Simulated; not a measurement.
# Ba3Zn2As4, a composed functional: a self-consistent calculation at fixed positions

Program: an electronic-structure code (development build), plane waves with its own PAW datasets. The cell matches entry 1562725 of the Crystallography Open Database, at 0.972 times its volume per atom.

## Input

Lengths are in Å, energies in eV and positions fractional. Keys for the starting density, mixing and convergence are left out.

```yaml
crystal:
  lattice:
    - [0.0, 4.454303, 0.0]
    - [8.377322, -2.227151, 0.0]
    - [2.813069, 0.0, -6.580199]
  atoms:
    - { symbol: Ba, position: [0.1437, 0.2874, 0.41856] }
    - { symbol: Ba, position: [0.8563, 0.7126, 0.58144] }
    - { symbol: Ba, position: [0.0, 0.0, 0.0] }
    - { symbol: Zn, position: [0.32838, 0.65676, 0.96341] }
    - { symbol: Zn, position: [0.67162, 0.34324, 0.03659] }
    - { symbol: As, position: [0.20638, 0.41276, 0.83267] }
    - { symbol: As, position: [0.79362, 0.58724, 0.16733] }
    - { symbol: As, position: [0.48895, 0.9779, 0.67972] }
    - { symbol: As, position: [0.51105, 0.0221, 0.32028] }
kpoints:
  mp_grid: { grid: [3, 1, 2], shift: [0, 0, 0] }
magnetization:
  spin_polarized: false
scf:
  occupations: { method: fermi_dirac }
hamiltonian:
  pseudopotentials: { kind: paw }
  xc: { exchange: pbesol, correlation: pbesol, exx: { coeff: 0.122 } }
basis:
  ecutwfc: 420
```

## Result

The hybrid ran on the mesh above. Its free energy and density were then corrected to a 4×3×3 mesh, by adding the change that a PBEsol run showed between the two meshes.

- Free energy: -43488.0105 eV per cell, -4832.0012 eV per atom (its zero depends on the PAW datasets)
- Valence electrons: 114
- k-points at the start of the run: 4
- Spin: not polarised

Electrons near each atom are the smooth valence density's integral over a sphere (radii in Å: Ba 1.40, Zn 1.40, As 1.40). The spheres may overlap, only waves up to 11 Å⁻¹ are summed, and the values aren't ionic charges.

| Atom | Electrons |
|---|---|
| Ba 1 | 7.35 |
| Ba 2 | 7.35 |
| Ba 3 | 7.43 |
| Zn 4 | 11.24 |
| Zn 5 | 11.24 |
| As 6 | 14.15 |
| As 7 | 14.15 |
| As 8 | 14.13 |
| As 9 | 14.13 |

Long-wave Fourier components of the smooth valence density, as its integral over the cell times exp(-iG·r), in electrons:

| h k l | d, Å | Re | Im |
|---|---|---|---|
| 0 1 0 | 7.703 | -4.21 | 0.00 |
| 0 0 1 | 6.580 | 17.6 | 0.00 |
| 0 1 1 | 6.397 | -26.7 | 0.00 |
| 1 0 0 | 4.279 | -14.3 | 0.00 |
| 1 -1 0 | 4.279 | -14.3 | 0.00 |
| 0 1 -1 | 4.246 | -22.3 | 0.00 |
| 0 2 1 | 4.100 | -16.2 | 0.00 |
| 0 2 0 | 3.852 | 21.7 | 0.00 |
| 1 0 1 | 3.781 | 24.7 | 0.00 |
| 1 -1 -1 | 3.781 | 24.7 | 0.00 |
| 0 1 2 | 3.576 | 2.96 | 0.00 |
| 1 0 -1 | 3.421 | -16.4 | 0.00 |
| 1 -1 1 | 3.421 | -16.4 | 0.00 |
| 1 1 1 | 3.368 | 18.2 | 0.00 |

This state isn't known to be the ground state.
